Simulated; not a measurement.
# AlCl2, r2SCAN: a self-consistent calculation at fixed positions

Program: an electronic-structure code (development build), plane waves with its own PAW datasets. The system is an isolated atom, molecule or cluster in a periodic box.

## Input

Lengths are in Å, energies in eV and positions fractional. Keys for the starting density, mixing and convergence are left out.

```yaml
crystal:
  lattice:
    - [12.338207, 0.0, 0.0]
    - [0.0, 11.57218, 0.0]
    - [0.0, 0.0, 9.909123]
  atoms:
    - { symbol: Al, position: [0.496764263, 0.496084708, 0.507065496] }
    - { symbol: Cl, position: [0.370755293, 0.604702336, 0.461640811] }
    - { symbol: Cl, position: [0.629244707, 0.395297664, 0.538359189] }
kpoints:
  mp_grid: { grid: [1, 1, 1], shift: [0.0, 0.0, 0.0] }
magnetization:
  spin_polarized: true
scf:
  occupations: { method: fermi_dirac, width: 0.0358 }
hamiltonian:
  pseudopotentials: { kind: paw }
  xc: r2scan
basis:
  ecutwfc: 500
```

## Result

- Free energy: -2708.9751 eV per cell, -902.9917 eV per atom (its zero depends on the PAW datasets)
- Energy extrapolated to zero smearing: -2708.9751 eV per cell
- Valence electrons: 17
- k-points at the start of the run: 1
- Spin: collinear
- Total spin moment of the cell: about 1.0 μB

Electrons near each atom are the smooth valence density's integral over a sphere (radii in Å: Al 1.40, Cl 1.28). The spheres may overlap, only waves up to 11 Å⁻¹ are summed, and the values aren't ionic charges. The spin moments are the program's own, from other spheres that don't overlap.

| Atom | Electrons | Spin moment, μB |
|---|---|---|
| Al 1 | 2.43 | 0.12 |
| Cl 2 | 6.27 | 0.09 |
| Cl 3 | 6.28 | 0.09 |

Long-wave Fourier components of the smooth valence density, as its integral over the cell times exp(-iG·r), in electrons:

| h k l | d, Å | Re | Im |
|---|---|---|---|
| 1 0 0 | 12.338 | -11.8 | -0.08 |
| 0 1 0 | 11.572 | -13.2 | -0.07 |
| 0 0 1 | 9.909 | -15.3 | 0.14 |
| 1 1 0 | 8.441 | 15.0 | 0.13 |
| 1 -1 0 | 8.441 | 3.45 | 0.00 |
| 1 0 1 | 7.726 | 8.41 | -0.06 |
| 1 0 -1 | 7.726 | 12.8 | 0.19 |
| 0 1 1 | 7.527 | 13.7 | -0.06 |
| 0 1 -1 | 7.527 | 9.97 | 0.19 |
| 1 1 1 | 6.426 | -13.1 | 0.00 |
| 1 1 -1 | 6.426 | -14.0 | -0.22 |
| 1 -1 1 | 6.426 | -0.11 | 0.13 |
| 1 -1 -1 | 6.426 | -5.95 | -0.12 |
| 2 0 0 | 6.169 | 1.14 | 0.12 |

This state isn't known to be the ground state.
